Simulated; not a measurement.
# Lu4Se6, r2SCAN: a self-consistent calculation at fixed positions

Program: an electronic-structure code (development build), plane waves with its own PAW datasets. The cell is a known structure type with other elements put in, at an estimated volume. It was generated, and needn't be a real material.

## Input

Lengths are in Å, energies in eV and positions fractional. Keys for the starting density, mixing and convergence are left out.

```yaml
crystal:
  lattice:
    - [7.120035, 0.0, 0.0]
    - [-3.560017, 6.166131, 0.0]
    - [-3.560017, 2.055374, 6.39485]
  atoms:
    - { symbol: Lu, position: [0.35007, 0.64993, 0.05021] }
    - { symbol: Lu, position: [0.14993, 0.85007, 0.44979] }
    - { symbol: Lu, position: [0.64993, 0.35007, 0.94979] }
    - { symbol: Lu, position: [0.85007, 0.14993, 0.55021] }
    - { symbol: Se, position: [0.5526, 0.75, 0.75] }
    - { symbol: Se, position: [0.25, 0.0526, 0.75] }
    - { symbol: Se, position: [0.9474, 0.4474, 0.75] }
    - { symbol: Se, position: [0.4474, 0.25, 0.25] }
    - { symbol: Se, position: [0.75, 0.9474, 0.25] }
    - { symbol: Se, position: [0.0526, 0.5526, 0.25] }
kpoints:
  mp_grid: { grid: [3, 3, 3], shift: [0.0, 0.0, 0.5] }
magnetization:
  spin_polarized: false
scf:
  occupations: { method: fermi_dirac }
  lower_state_search: "off"
hamiltonian:
  pseudopotentials: { kind: paw }
  xc: r2scan
basis:
  ecutwfc: 500
```

## Result

- Free energy: -91864.1583 eV per cell, -9186.4158 eV per atom (its zero depends on the PAW datasets)
- Energy extrapolated to zero smearing: -91864.1583 eV per cell
- Valence electrons: 196
- k-points at the start of the run: 6
- Spin: not polarised

Electrons near each atom are the smooth valence density's integral over a sphere (radii in Å: Lu 1.40, Se 1.40). The spheres may overlap, only waves up to 11 Å⁻¹ are summed, and the values aren't ionic charges.

| Atom | Electrons |
|---|---|
| Lu 1 | 22.70 |
| Lu 2 | 22.70 |
| Lu 3 | 22.70 |
| Lu 4 | 22.70 |
| Se 5 | 15.18 |
| Se 6 | 15.18 |
| Se 7 | 15.18 |
| Se 8 | 15.18 |
| Se 9 | 15.18 |
| Se 10 | 15.18 |

Long-wave Fourier components of the smooth valence density, as the integral over the cell of the density times exp(-iG·r), in electrons:

| h k l | d, Å | Re | Im |
|---|---|---|---|
| 0 1 1 | 5.187 | -36.1 | 0.00 |
| 1 0 -1 | 5.187 | -36.1 | 0.00 |
| 1 -1 0 | 5.187 | -36.1 | 0.00 |
| 0 1 -1 | 3.786 | -53.2 | 0.00 |
| 1 0 1 | 3.786 | -53.2 | 0.00 |
| 1 -1 -2 | 3.786 | -53.2 | 0.00 |
| 1 1 0 | 3.560 | 39.9 | 0.00 |
| 1 -2 -1 | 3.560 | 39.9 | 0.00 |
| 2 -1 -1 | 3.560 | 39.9 | 0.00 |
| 0 0 2 | 3.197 | -11.0 | 0.00 |
| 1 1 -1 | 3.111 | -56.2 | 0.00 |
| 2 -1 -2 | 3.111 | 56.2 | 0.00 |
| 1 1 1 | 3.111 | 56.2 | 0.00 |
| 1 -2 0 | 3.111 | 56.2 | 0.00 |

This state isn't known to be the ground state.
